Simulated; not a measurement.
# SmO6Ba2Re, r2SCAN: a self-consistent calculation at fixed positions

Program: an electronic-structure code (development build), plane waves with its own PAW datasets. The cell matches entry 1534221 of the Crystallography Open Database, at 1.025 times its volume per atom.

## Input

Lengths are in Å, energies in eV and positions fractional. Keys for the starting density, mixing and convergence are left out.

```yaml
crystal:
  lattice:
    - [0.0, 4.26401, 4.26401]
    - [4.26401, 0.0, 4.26401]
    - [4.26401, 4.26401, 0.0]
  atoms:
    - { symbol: Sm, position: [0.5, 0.5, 0.5] }
    - { symbol: O, position: [0.75, 0.25, 0.25] }
    - { symbol: O, position: [0.25, 0.75, 0.25] }
    - { symbol: O, position: [0.25, 0.75, 0.75] }
    - { symbol: O, position: [0.75, 0.25, 0.75] }
    - { symbol: O, position: [0.25, 0.25, 0.75] }
    - { symbol: O, position: [0.75, 0.75, 0.25] }
    - { symbol: Ba, position: [0.25, 0.25, 0.25] }
    - { symbol: Ba, position: [0.75, 0.75, 0.75] }
    - { symbol: Re, position: [0.0, 0.0, 0.0] }
kpoints:
  mp_grid: { grid: [4, 4, 4], shift: [0.0, 0.0, 0.0] }
magnetization:
  spin_polarized: false
scf:
  occupations: { method: tetrahedron }
  lower_state_search: standard
hamiltonian:
  pseudopotentials: { kind: paw }
  xc: r2scan
basis:
  ecutwfc: 500
```

## Result

- Free energy: -34484.6862 eV per cell, -3448.4686 eV per atom (its zero depends on the PAW datasets)
- Valence electrons: 87
- k-points at the start of the run: 8
- Spin: not polarised

Electrons near each atom are the smooth valence density's integral over a sphere (radii in Å: Sm 1.40, O 0.95, Ba 1.40, Re 1.40). The spheres may overlap, only waves up to 11 Å⁻¹ are summed, and the values aren't ionic charges.

| Atom | Electrons |
|---|---|
| Sm 1 | 14.29 |
| O 2 | 5.68 |
| O 3 | 5.68 |
| O 4 | 5.68 |
| O 5 | 5.68 |
| O 6 | 5.68 |
| O 7 | 5.68 |
| Ba 8 | 7.33 |
| Ba 9 | 7.33 |
| Re 10 | 13.42 |

Long-wave Fourier components of the smooth valence density, as its integral over the cell times exp(-iG·r), in electrons:

| h k l | d, Å | Re | Im |
|---|---|---|---|
| 0 0 1 | 4.924 | -0.74 | 0.00 |
| 0 1 0 | 4.924 | -0.74 | 0.00 |
| 1 0 0 | 4.924 | -0.74 | 0.00 |
| 1 1 1 | 4.924 | -0.74 | 0.00 |
| 0 1 1 | 4.264 | 21.5 | 0.00 |
| 1 0 1 | 4.264 | 21.5 | 0.00 |
| 1 1 0 | 4.264 | 21.5 | 0.00 |
| 1 2 1 | 3.015 | 14.5 | 0.00 |
| 2 1 1 | 3.015 | 14.5 | 0.00 |
| 0 1 -1 | 3.015 | 14.5 | 0.00 |
| 1 0 -1 | 3.015 | 14.5 | 0.00 |
| 1 1 2 | 3.015 | 14.5 | 0.00 |
| 1 -1 0 | 3.015 | 14.5 | 0.00 |
| 0 1 2 | 2.571 | -0.56 | 0.00 |

This state isn't known to be the ground state.
